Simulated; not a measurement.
# Na2P2F10, r2SCAN: a self-consistent calculation at fixed positions

Program: an electronic-structure code (development build), plane waves with its own PAW datasets. The cell is a known structure type with other elements put in, at an estimated volume, with no exact symmetry. It was generated, and needn't be a real material.

## Input

Lengths are in Å, energies in eV and positions fractional. Keys for the starting density, mixing and convergence are left out.

```yaml
crystal:
  lattice:
    - [3.92279586, 3.8372571, -0.22194816]
    - [3.97363773, -3.88944828, -0.1221197]
    - [3.98806434, 0.06438052, -7.36225117]
  atoms:
    - { symbol: Na, position: [0.760987, 0.260997, 0.489151] }
    - { symbol: Na, position: [0.210096, 0.792188, 0.985377] }
    - { symbol: P, position: [0.856753, 0.626167, 0.76191] }
    - { symbol: P, position: [0.599319, 0.893101, 0.289688] }
    - { symbol: F, position: [0.021821, 0.40098, 0.268837] }
    - { symbol: F, position: [0.446318, 0.108234, 0.744895] }
    - { symbol: F, position: [0.888328, 0.824715, 0.582575] }
    - { symbol: F, position: [0.883996, 0.922404, 0.111344] }
    - { symbol: F, position: [0.085892, 0.551852, 0.848688] }
    - { symbol: F, position: [0.568886, 0.081255, 0.351164] }
    - { symbol: F, position: [0.781809, 0.371664, 0.754128] }
    - { symbol: F, position: [0.349171, 0.822302, 0.215482] }
    - { symbol: F, position: [0.520682, 0.499357, 0.976341] }
    - { symbol: F, position: [0.547058, 0.526759, 0.47228] }
kpoints:
  mp_grid: { grid: [4, 4, 3], shift: [0.0, 0.5, 0.5] }
magnetization:
  spin_polarized: false
scf:
  occupations: { method: fermi_dirac, width: 0.0811 }
  lower_state_search: "off"
hamiltonian:
  pseudopotentials: { kind: paw }
  xc: r2scan
basis:
  ecutwfc: 500
```

## Result

- Free energy: -12588.9199 eV per cell, -899.2086 eV per atom (its zero depends on the PAW datasets)
- Energy extrapolated to zero smearing: -12588.8361 eV per cell
- Valence electrons: 98
- k-points at the start of the run: 24
- Spin: not polarised

Electrons near each atom are the smooth valence density's integral over a sphere (radii in Å: Na 1.40, P 1.39, F 0.96). The spheres may overlap, only waves up to 11 Å⁻¹ are summed, and the values aren't ionic charges.

| Atom | Electrons |
|---|---|
| Na 1 | 9.56 |
| Na 2 | 8.60 |
| P 3 | 8.82 |
| P 4 | 8.60 |
| F 5 | 6.75 |
| F 6 | 6.71 |
| F 7 | 6.90 |
| F 8 | 6.78 |
| F 9 | 6.75 |
| F 10 | 7.04 |
| F 11 | 6.88 |
| F 12 | 6.67 |
| F 13 | 6.65 |
| F 14 | 6.66 |

Long-wave Fourier components of the smooth valence density, as its integral over the cell times exp(-iG·r), in electrons:

| h k l | d, Å | Re | Im |
|---|---|---|---|
| 0 0 1 | 7.180 | -0.65 | -0.60 |
| 1 0 1 | 5.215 | 2.77 | -16.3 |
| 0 1 1 | 5.213 | 1.96 | 3.87 |
| 0 1 0 | 5.157 | -5.21 | 5.61 |
| 1 0 0 | 5.034 | -3.60 | 12.6 |
| 1 1 1 | 3.947 | 0.32 | -1.20 |
| 1 -1 0 | 3.862 | -20.9 | -8.45 |
| 1 0 2 | 3.704 | 0.04 | -4.77 |
| 0 1 2 | 3.656 | 4.01 | -5.52 |
| 0 1 -1 | 3.599 | -5.81 | 24.6 |
| 0 0 2 | 3.590 | -1.44 | 6.67 |
| 1 1 2 | 3.533 | 37.0 | 2.10 |
| 1 0 -1 | 3.515 | 9.12 | -22.5 |
| 1 -1 1 | 3.439 | 18.0 | 1.03 |

This state isn't known to be the ground state.
